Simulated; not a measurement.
# Ga2Pt2Mg2, PBEsol: a self-consistent calculation at fixed positions

Program: an electronic-structure code (development build), plane waves with its own PAW datasets. The cell is a known structure type with other elements put in, then strained and with its atoms displaced. It was generated, and needn't be a real material.

## Input

Lengths are in Å, energies in eV and positions fractional. Keys for the starting density, mixing and convergence are left out.

```yaml
crystal:
  lattice:
    - [4.235949, 0.022775, -0.072525]
    - [-2.09825, 3.738323, -0.032832]
    - [-0.093438, -0.102789, 5.73842]
  atoms:
    - { symbol: Ga, position: [0.328328, 0.652291, 0.744566] }
    - { symbol: Ga, position: [0.650953, 0.336052, 0.245265] }
    - { symbol: Pt, position: [0.316355, 0.664832, 0.258621] }
    - { symbol: Pt, position: [0.657376, 0.315042, 0.750741] }
    - { symbol: Mg, position: [0.997199, 0.015537, 0.003325] }
    - { symbol: Mg, position: [0.01322, 0.014211, 0.510294] }
kpoints:
  mp_grid: { grid: [5, 5, 3], shift: [0.5, 0.0, 0.0] }
magnetization:
  spin_polarized: false
scf:
  occupations: { method: fermi_dirac }
  lower_state_search: "off"
hamiltonian:
  pseudopotentials: { kind: paw }
  xc: pbesol
basis:
  ecutwfc: 420
```

## Result

- Free energy: -36082.0722 eV per cell, -6013.6787 eV per atom (its zero depends on the PAW datasets)
- Energy extrapolated to zero smearing: -36082.0446 eV per cell
- Valence electrons: 82
- k-points at the start of the run: 38
- Spin: not polarised

Electrons near each atom are the smooth valence density's integral over a sphere (radii in Å: Ga 1.40, Pt 1.40, Mg 1.40). The spheres may overlap, only waves up to 11 Å⁻¹ are summed, and the values aren't ionic charges.

| Atom | Electrons |
|---|---|
| Ga 1 | 12.46 |
| Ga 2 | 12.44 |
| Pt 3 | 17.20 |
| Pt 4 | 17.22 |
| Mg 5 | 9.16 |
| Mg 6 | 9.20 |

Long-wave Fourier components of the smooth valence density, as its integral over the cell times exp(-iG·r), in electrons:

| h k l | d, Å | Re | Im |
|---|---|---|---|
| 0 0 1 | 5.733 | -0.81 | 0.41 |
| 0 1 0 | 3.748 | -7.26 | -2.63 |
| 1 0 0 | 3.702 | -7.40 | -2.24 |
| 1 -1 0 | 3.671 | -7.47 | 0.42 |
| 0 1 -1 | 3.190 | -4.42 | -2.20 |
| 1 0 -1 | 3.179 | 4.38 | 2.18 |
| 1 -1 -1 | 3.107 | -1.47 | -0.47 |
| 0 1 1 | 3.086 | 4.78 | -0.11 |
| 1 -1 1 | 3.076 | 2.03 | -0.10 |
| 1 0 1 | 3.046 | -3.50 | 1.53 |
| 0 0 2 | 2.867 | -24.6 | -1.11 |
| 1 0 -2 | 2.320 | 27.6 | 1.66 |
| 0 1 -2 | 2.318 | 28.8 | 0.66 |
| 1 -1 -2 | 2.272 | 27.9 | 2.31 |

This state isn't known to be the ground state.
